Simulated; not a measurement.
# F6K2Ir, r2SCAN: a self-consistent calculation at fixed positions

Program: an electronic-structure code (development build), plane waves with its own PAW datasets. The cell is a slab in vacuum. It was generated, and needn't be a real material.

## Input

Lengths are in Å, energies in eV and positions fractional. Keys for the starting density, mixing and convergence are left out.

```yaml
crystal:
  lattice:
    - [5.834995, 0.0, 0.0]
    - [-0.003297, 4.680428, 0.0]
    - [0.0, 0.0, 21.26789897]
  atoms:
    - { symbol: F, position: [0.386383, 0.193646, 0.60033664] }
    - { symbol: F, position: [0.845214, 0.238386, 0.59876578] }
    - { symbol: F, position: [0.666218, 0.246896, 0.4850476] }
    - { symbol: F, position: [0.886197, 0.793153, 0.52820389] }
    - { symbol: F, position: [0.082766, 0.765878, 0.39966336] }
    - { symbol: F, position: [0.381135, 0.75763, 0.52016655] }
    - { symbol: K, position: [0.635373, 0.769158, 0.40717812] }
    - { symbol: K, position: [0.130474, 0.276844, 0.48084123] }
    - { symbol: Ir, position: [0.642269, 0.976161, 0.55398411] }
kpoints:
  mp_grid: { grid: [3, 4, 1], shift: [0.5, 0.5, 0.0] }
magnetization:
  spin_polarized: false
scf:
  occupations: { method: gaussian, width: 0.0548 }
  lower_state_search: "off"
hamiltonian:
  pseudopotentials: { kind: paw }
  xc: r2scan
efield:
  axis: 3
  dipole_correction: true
  amplitude: 0.101
basis:
  ecutwfc: 500
```

## Result

- Free energy: -19891.5528 eV per cell, -2210.1725 eV per atom (its zero depends on the PAW datasets)
- Energy extrapolated to zero smearing: -19891.5436 eV per cell
- Valence electrons: 77
- k-points at the start of the run: 6
- Spin: not polarised

Electrons near each atom are the smooth valence density's integral over a sphere (radii in Å: F 0.96, K 1.40, Ir 1.40). The spheres may overlap, only waves up to 11 Å⁻¹ are summed, and the values aren't ionic charges.

| Atom | Electrons |
|---|---|
| F 1 | 6.65 |
| F 2 | 6.68 |
| F 3 | 6.72 |
| F 4 | 6.85 |
| F 5 | 6.67 |
| F 6 | 6.71 |
| K 7 | 7.81 |
| K 8 | 7.80 |
| Ir 9 | 16.47 |

Long-wave Fourier components of the smooth valence density, as the integral over the cell of the density times exp(-iG·r), in electrons:

| h k l | d, Å | Re | Im |
|---|---|---|---|
| 0 0 1 | 21.268 | -69.6 | 5.24 |
| 0 0 2 | 10.634 | 50.3 | -9.68 |
| 0 0 3 | 7.089 | -26.1 | 12.7 |
| 1 0 0 | 5.835 | -7.01 | 14.2 |
| 1 0 1 | 5.627 | 3.10 | -17.7 |
| 1 0 -1 | 5.627 | 10.2 | -8.36 |
| 0 0 4 | 5.317 | 5.14 | -13.8 |
| 1 0 2 | 5.115 | 0.89 | 17.9 |
| 1 0 -2 | 5.115 | -12.1 | 1.96 |
| 0 1 0 | 4.680 | 18.0 | 2.26 |
| 0 1 1 | 4.571 | -5.35 | 3.34 |
| 0 1 -1 | 4.571 | -27.4 | -7.46 |
| 1 0 3 | 4.505 | -4.39 | -14.7 |
| 1 0 -3 | 4.505 | 12.3 | 3.46 |

This state isn't known to be the ground state.
